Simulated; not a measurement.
# Li6Au2, LDA: a self-consistent calculation at fixed positions

Program: an electronic-structure code (development build), plane waves with its own PAW datasets. The cell is strained, with displaced atoms. It was generated, and needn't be a real material.

## Input

Lengths are in Å, energies in eV and positions fractional. Keys for the starting density, mixing and convergence are left out.

```yaml
crystal:
  lattice:
    - [-3.115869, -0.001485, 3.11185]
    - [3.113009, -0.000609, 3.108991]
    - [0.000877, 6.224438, -0.002094]
  atoms:
    - { symbol: Li, position: [0.993328, 0.482451, 0.265657] }
    - { symbol: Li, position: [0.4697, 0.98821, 0.713798] }
    - { symbol: Li, position: [0.94506, 0.564401, 0.734004] }
    - { symbol: Li, position: [0.552703, 0.997166, 0.223122] }
    - { symbol: Li, position: [0.002467, 0.015353, 0.515061] }
    - { symbol: Li, position: [0.505624, 0.481651, 0.9679] }
    - { symbol: Au, position: [0.968478, 0.950784, 0.99581] }
    - { symbol: Au, position: [0.517784, 0.500446, 0.497698] }
kpoints:
  mp_grid: { grid: [4, 4, 3], shift: [0.0, 0.5, 0.5] }
magnetization:
  spin_polarized: false
scf:
  occupations: { method: fermi_dirac, width: 0.0389 }
  lower_state_search: "off"
hamiltonian:
  pseudopotentials: { kind: paw }
  xc: lda
basis:
  ecutwfc: 420
```

## Result

- Free energy: -26942.3219 eV per cell, -3367.7902 eV per atom (its zero depends on the PAW datasets)
- Energy extrapolated to zero smearing: -26942.3114 eV per cell
- Valence electrons: 56
- k-points at the start of the run: 24
- Spin: not polarised

Electrons near each atom are the smooth valence density's integral over a sphere (radii in Å: Li 1.40, Au 1.40). The spheres may overlap, only waves up to 11 Å⁻¹ are summed, and the values aren't ionic charges.

| Atom | Electrons |
|---|---|
| Li 1 | 2.87 |
| Li 2 | 2.93 |
| Li 3 | 3.14 |
| Li 4 | 2.98 |
| Li 5 | 2.68 |
| Li 6 | 2.64 |
| Au 7 | 17.86 |
| Au 8 | 17.87 |

Long-wave Fourier components of the smooth valence density, as its integral over the cell times exp(-iG·r), in electrons:

| h k l | d, Å | Re | Im |
|---|---|---|---|
| 0 0 1 | 6.224 | -0.71 | 0.93 |
| 1 0 0 | 4.404 | -0.18 | 5.95 |
| 0 1 0 | 4.400 | -0.53 | 5.05 |
| 1 0 -1 | 3.596 | 22.0 | 1.23 |
| 1 0 1 | 3.594 | 22.7 | 1.52 |
| 0 1 -1 | 3.593 | 23.7 | 3.55 |
| 0 1 1 | 3.592 | 21.3 | 4.39 |
| 1 -1 0 | 3.114 | 20.8 | -3.53 |
| 0 0 2 | 3.112 | 20.5 | -0.11 |
| 1 1 0 | 3.110 | 18.8 | 4.36 |
| 1 -1 -1 | 2.786 | -1.74 | -1.21 |
| 1 -1 1 | 2.785 | 2.53 | 0.92 |
| 1 1 -1 | 2.783 | -1.32 | 6.50 |
| 1 1 1 | 2.782 | -0.42 | 7.71 |

This state isn't known to be the ground state.
